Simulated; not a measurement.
# Sc3CoC4, r2SCAN: a self-consistent calculation at fixed positions

Program: an electronic-structure code (development build), plane waves with its own PAW datasets. The cell is a slab in vacuum. It was generated, and needn't be a real material.

## Input

Lengths are in Å, energies in eV and positions fractional. Keys for the starting density, mixing and convergence are left out.

```yaml
crystal:
  lattice:
    - [6.666713, 0.0, 0.0]
    - [-0.859102, -3.309586, 0.0]
    - [0.0, 0.0, 16.245841]
  atoms:
    - { symbol: Sc, position: [0.193829, 0.574627, 0.21337] }
    - { symbol: Sc, position: [0.745542, 0.395085, 0.127783] }
    - { symbol: Sc, position: [0.412282, 0.718876, 0.040097] }
    - { symbol: Co, position: [0.080234, 0.038461, 0.086264] }
    - { symbol: C, position: [0.450105, 0.219624, 0.224354] }
    - { symbol: C, position: [0.376761, 0.165713, 0.138149] }
    - { symbol: C, position: [0.934324, 0.983835, 0.207502] }
    - { symbol: C, position: [0.757847, 0.869152, 0.029485] }
kpoints:
  mp_grid: { grid: [3, 5, 1], shift: [0.5, 0.0, 0.0] }
magnetization:
  spin_polarized: false
scf:
  occupations: { method: fermi_dirac }
  lower_state_search: "off"
hamiltonian:
  pseudopotentials: { kind: paw }
  xc: r2scan
basis:
  ecutwfc: 500
```

## Result

- Free energy: -12553.8648 eV per cell, -1569.2331 eV per atom (its zero depends on the PAW datasets)
- Energy extrapolated to zero smearing: -12553.7502 eV per cell
- Valence electrons: 66
- k-points at the start of the run: 8
- Spin: not polarised

Electrons near each atom are the smooth valence density's integral over a sphere (radii in Å: Sc 1.40, Co 1.39, C 1.06). The spheres may overlap, only waves up to 11 Å⁻¹ are summed, and the values aren't ionic charges.

| Atom | Electrons |
|---|---|
| Sc 1 | 9.65 |
| Sc 2 | 9.67 |
| Sc 3 | 9.63 |
| Co 4 | 16.68 |
| C 5 | 3.76 |
| C 6 | 4.08 |
| C 7 | 3.45 |
| C 8 | 3.44 |

Long-wave Fourier components of the smooth valence density, as its integral over the cell times exp(-iG·r), in electrons:

| h k l | d, Å | Re | Im |
|---|---|---|---|
| 0 0 1 | 16.246 | 42.7 | -40.9 |
| 0 0 2 | 8.123 | 3.10 | -41.7 |
| 1 0 0 | 6.453 | 6.42 | -10.1 |
| 1 0 1 | 5.997 | -4.02 | -10.3 |
| 1 0 -1 | 5.997 | 11.4 | 1.44 |
| 0 0 3 | 5.415 | -10.8 | -18.8 |
| 1 0 2 | 5.053 | -6.54 | -4.49 |
| 1 0 -2 | 5.053 | 2.62 | 10.5 |
| 1 0 3 | 4.148 | -4.53 | -4.53 |
| 1 0 -3 | 4.148 | -7.40 | 5.60 |
| 0 0 4 | 4.061 | -3.73 | -8.44 |
| 1 0 4 | 3.437 | -8.84 | -7.83 |
| 1 0 -4 | 3.437 | -5.28 | -3.09 |
| 0 1 0 | 3.310 | 6.28 | -0.36 |

This state isn't known to be the ground state.
